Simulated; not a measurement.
# Pr2Bi6, BLYP: a self-consistent calculation at fixed positions

Program: an electronic-structure code (development build), plane waves with its own PAW datasets. The cell is a known structure type with other elements put in, at an estimated volume. It was generated, and needn't be a real material.

## Input

Lengths are in Å, energies in eV and positions fractional. Keys for the starting density, mixing and convergence are left out.

```yaml
crystal:
  lattice:
    - [8.00520105, 0.0, 0.0]
    - [-4.00260002, 6.93271009, 0.0]
    - [0.0, 0.0, 4.59702411]
  atoms:
    - { symbol: Pr, position: [0.3333, 0.6667, 0.25] }
    - { symbol: Pr, position: [0.6666, 0.3333, 0.75] }
    - { symbol: Bi, position: [0.375, 0.292, 0.25] }
    - { symbol: Bi, position: [0.083, 0.375, 0.75] }
    - { symbol: Bi, position: [0.708, 0.083, 0.25] }
    - { symbol: Bi, position: [0.625, 0.708, 0.75] }
    - { symbol: Bi, position: [0.917, 0.625, 0.25] }
    - { symbol: Bi, position: [0.292, 0.917, 0.75] }
kpoints:
  mp_grid: { grid: [3, 3, 4], shift: [0.0, 0.0, 0.0] }
magnetization:
  spin_polarized: false
scf:
  occupations: { method: fermi_dirac }
  lower_state_search: "off"
hamiltonian:
  pseudopotentials: { kind: paw }
  xc: blyp
basis:
  ecutwfc: 420
```

## Result

- Free energy: -88459.6426 eV per cell, -11057.4553 eV per atom (its zero depends on the PAW datasets)
- Energy extrapolated to zero smearing: -88459.2660 eV per cell
- Valence electrons: 116
- k-points at the start of the run: 15
- Spin: not polarised

Electrons near each atom are the smooth valence density's integral over a sphere (radii in Å: Pr 1.40, Bi 1.40). The spheres may overlap, only waves up to 11 Å⁻¹ are summed, and the values aren't ionic charges.

| Atom | Electrons |
|---|---|
| Pr 1 | 10.60 |
| Pr 2 | 10.60 |
| Bi 3 | 12.90 |
| Bi 4 | 12.90 |
| Bi 5 | 12.90 |
| Bi 6 | 12.90 |
| Bi 7 | 12.90 |
| Bi 8 | 12.90 |

Long-wave Fourier components of the smooth valence density, as its integral over the cell times exp(-iG·r), in electrons:

| h k l | d, Å | Re | Im |
|---|---|---|---|
| 0 1 0 | 6.933 | -13.5 | 0.00 |
| 1 0 0 | 6.933 | -13.5 | 0.00 |
| 1 -1 0 | 6.933 | -13.5 | 0.00 |
| 1 1 0 | 4.003 | -9.01 | 0.00 |
| 1 -2 0 | 4.003 | -9.01 | 0.01 |
| 2 -1 0 | 4.003 | -9.01 | 0.01 |
| 0 1 1 | 3.831 | -2.00 | 0.00 |
| 0 1 -1 | 3.831 | 2.00 | 0.00 |
| 1 0 1 | 3.831 | 2.00 | 0.00 |
| 1 0 -1 | 3.831 | -2.00 | 0.00 |
| 1 -1 1 | 3.831 | -2.00 | 0.00 |
| 1 -1 -1 | 3.831 | 2.00 | 0.00 |
| 0 2 0 | 3.466 | -13.3 | 0.00 |
| 2 0 0 | 3.466 | -13.3 | 0.00 |

This state isn't known to be the ground state.
